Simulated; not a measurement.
# Si8B, PBE: a self-consistent calculation at fixed positions

Program: an electronic-structure code (development build), plane waves with its own PAW datasets. The cell is a crystal's, with a point defect. It was generated, and needn't be a real material.

## Input

Lengths are in Å, energies in eV and positions fractional. Keys for the starting density, mixing and convergence are left out.

```yaml
crystal:
  lattice:
    - [3.835367, 2.214787, -0.000276]
    - [-2.553926, 4.424404, -0.002012]
    - [2.556755, -0.000242, 4.122372]
  atoms:
    - { symbol: Si, position: [0.040263, 0.319644, 0.24557] }
    - { symbol: Si, position: [0.045445, 0.805256, 0.241395] }
    - { symbol: Si, position: [0.545708, 0.061394, 0.241958] }
    - { symbol: Si, position: [0.538442, 0.568017, 0.256005] }
    - { symbol: Si, position: [0.463363, 0.439489, 0.745192] }
    - { symbol: Si, position: [0.457376, 0.930551, 0.751122] }
    - { symbol: Si, position: [0.953288, 0.192912, 0.748073] }
    - { symbol: Si, position: [0.964395, 0.685221, 0.735711] }
    - { symbol: B, position: [0.242165, 0.341214, 0.483574] }
kpoints:
  mp_grid: { grid: [5, 4, 5], shift: [0.0, 0.5, 0.5] }
magnetization:
  spin_polarized: false
scf:
  occupations: { method: fermi_dirac }
  lower_state_search: "off"
hamiltonian:
  pseudopotentials: { kind: paw }
  xc: pbe
basis:
  ecutwfc: 420
```

## Result

- Free energy: -5231.4563 eV per cell, -581.2729 eV per atom (its zero depends on the PAW datasets)
- Energy extrapolated to zero smearing: -5231.3994 eV per cell
- Valence electrons: 35
- k-points at the start of the run: 50
- Spin: not polarised

Electrons near each atom are the smooth valence density's integral over a sphere (radii in Å: Si 1.40, B 1.15). The spheres may overlap, only waves up to 11 Å⁻¹ are summed, and the values aren't ionic charges.

| Atom | Electrons |
|---|---|
| Si 1 | 4.54 |
| Si 2 | 4.05 |
| Si 3 | 4.51 |
| Si 4 | 4.34 |
| Si 5 | 4.35 |
| Si 6 | 4.03 |
| Si 7 | 4.53 |
| Si 8 | 4.35 |
| B 9 | 4.64 |

Long-wave Fourier components of the smooth valence density, as its integral over the cell times exp(-iG·r), in electrons:

| h k l | d, Å | Re | Im |
|---|---|---|---|
| 0 1 0 | 4.879 | -1.57 | -1.67 |
| 0 0 1 | 4.122 | -2.15 | -0.23 |
| 1 0 0 | 3.902 | 0.09 | -1.98 |
| 1 0 1 | 3.901 | -0.40 | 1.90 |
| 0 1 -1 | 3.743 | 1.44 | 1.41 |
| 1 1 0 | 3.280 | -1.48 | 0.80 |
| 1 -1 1 | 3.280 | -1.41 | -1.04 |
| 1 1 1 | 2.858 | 1.45 | -0.43 |
| 1 -1 0 | 2.858 | 0.96 | 0.97 |
| 0 1 1 | 2.769 | 0.82 | 1.25 |
| 0 2 -1 | 2.440 | 0.50 | -1.03 |
| 0 2 0 | 2.439 | -0.61 | 1.04 |
| 1 1 -1 | 2.350 | 0.82 | -0.70 |
| 1 -1 2 | 2.349 | 0.75 | 0.81 |

This state isn't known to be the ground state.
